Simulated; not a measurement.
# Pd2SbGa, r2SCAN: a self-consistent calculation at fixed positions

Program: an electronic-structure code (development build), plane waves with its own PAW datasets. The cell is a known structure type with other elements put in, then strained and with its atoms displaced. It was generated, and needn't be a real material.

## Input

Lengths are in Å, energies in eV and positions fractional. Keys for the starting density, mixing and convergence are left out.

```yaml
crystal:
  lattice:
    - [0.122611, 3.256362, 3.017729]
    - [3.182102, 0.006809, 3.133531]
    - [3.287212, 3.477274, -0.098301]
  atoms:
    - { symbol: Pd, position: [0.31845, 0.264174, 0.186835] }
    - { symbol: Pd, position: [0.716452, 0.755277, 0.740297] }
    - { symbol: Sb, position: [0.502683, 0.499806, 0.497863] }
    - { symbol: Ga, position: [0.047914, 0.968906, 0.969787] }
kpoints:
  mp_grid: { grid: [5, 5, 5], shift: [0.5, 0.0, 0.0] }
magnetization:
  spin_polarized: false
scf:
  occupations: { method: fermi_dirac, width: 0.0163 }
  lower_state_search: "off"
hamiltonian:
  pseudopotentials: { kind: paw }
  xc: r2scan
basis:
  ecutwfc: 500
```

## Result

- Free energy: -24261.7754 eV per cell, -6065.4439 eV per atom (its zero depends on the PAW datasets)
- Energy extrapolated to zero smearing: -24261.7747 eV per cell
- Valence electrons: 64
- k-points at the start of the run: 63
- Spin: not polarised

Electrons near each atom are the smooth valence density's integral over a sphere (radii in Å: Pd 1.40, Sb 1.40, Ga 1.40). The spheres may overlap, only waves up to 11 Å⁻¹ are summed, and the values aren't ionic charges.

| Atom | Electrons |
|---|---|
| Pd 1 | 17.45 |
| Pd 2 | 17.50 |
| Sb 3 | 13.23 |
| Ga 4 | 12.13 |

Long-wave Fourier components of the smooth valence density, as its integral over the cell times exp(-iG·r), in electrons:

| h k l | d, Å | Re | Im |
|---|---|---|---|
| 0 0 1 | 3.868 | 3.94 | 2.84 |
| 1 1 1 | 3.719 | 4.52 | 1.15 |
| 0 1 0 | 3.713 | -1.24 | 1.99 |
| 1 0 0 | 3.540 | -8.86 | -1.84 |
| 1 0 1 | 3.352 | -5.67 | -4.11 |
| 0 1 1 | 3.168 | -5.90 | -0.38 |
| 1 1 0 | 3.120 | -3.97 | 2.73 |
| 1 1 2 | 2.387 | 32.7 | 7.56 |
| 0 1 -1 | 2.363 | 32.3 | -5.28 |
| 1 2 1 | 2.233 | 30.8 | 2.01 |
| 1 -1 0 | 2.226 | 29.6 | -4.46 |
| 1 0 -1 | 2.213 | 27.3 | -8.73 |
| 2 1 1 | 2.212 | 28.7 | -2.48 |
| 1 0 2 | 2.076 | 0.82 | 0.42 |

This state isn't known to be the ground state.
